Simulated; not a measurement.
# GdRh, r2SCAN: a self-consistent calculation at fixed positions

Program: an electronic-structure code (development build), plane waves with its own PAW datasets. The cell matches entry 1523669 of the Crystallography Open Database, at 1.021 times its volume per atom.

## Input

Lengths are in Å, energies in eV and positions fractional. Keys for the starting density, mixing and convergence are left out.

```yaml
crystal:
  lattice:
    - [3.45877256, 0.0, 0.0]
    - [0.0, 3.45877256, 0.0]
    - [0.0, 0.0, 3.45877256]
  atoms:
    - { symbol: Gd, position: [0.0, 0.0, 0.0] }
    - { symbol: Rh, position: [0.5, 0.5, 0.5] }
kpoints:
  mp_grid: { grid: [5, 5, 5], shift: [0.5, 0.5, 0.5] }
magnetization:
  spin_polarized: true
scf:
  occupations: { method: fermi_dirac }
hamiltonian:
  pseudopotentials: { kind: paw }
  xc: r2scan
basis:
  ecutwfc: 500
```

## Result

- Free energy: -15762.9592 eV per cell, -7881.4796 eV per atom (its zero depends on the PAW datasets)
- Energy extrapolated to zero smearing: -15762.9326 eV per cell
- Valence electrons: 35
- k-points at the start of the run: 10
- Spin: collinear
- Total spin moment of the cell: about 6.9 μB

Electrons near each atom are the smooth valence density's integral over a sphere (radii in Å: Gd 1.40, Rh 1.40). The spheres may overlap, only waves up to 11 Å⁻¹ are summed, and the values aren't ionic charges. The spin moments are the program's own, from other spheres that don't overlap.

| Atom | Electrons | Spin moment, μB |
|---|---|---|
| Gd 1 | 15.80 | 7.13 |
| Rh 2 | 16.26 | -0.51 |

Long-wave Fourier components of the smooth valence density, as its integral over the cell times exp(-iG·r), in electrons:

| h k l | d, Å | Re | Im |
|---|---|---|---|
| 0 0 1 | 3.459 | -0.37 | 0.00 |
| 0 1 0 | 3.459 | -0.37 | 0.00 |
| 1 0 0 | 3.459 | -0.37 | 0.00 |
| 0 1 1 | 2.446 | 17.2 | 0.00 |
| 0 1 -1 | 2.446 | 17.2 | 0.00 |
| 1 0 1 | 2.446 | 17.2 | 0.00 |
| 1 0 -1 | 2.446 | 17.2 | 0.00 |
| 1 1 0 | 2.446 | 17.2 | 0.00 |
| 1 -1 0 | 2.446 | 17.2 | 0.00 |
| 1 1 1 | 1.997 | -0.06 | 0.00 |
| 1 1 -1 | 1.997 | -0.06 | 0.00 |
| 1 -1 1 | 1.997 | -0.06 | 0.00 |
| 1 -1 -1 | 1.997 | -0.06 | 0.00 |
| 0 0 2 | 1.729 | 10.1 | 0.00 |

This state isn't known to be the ground state.
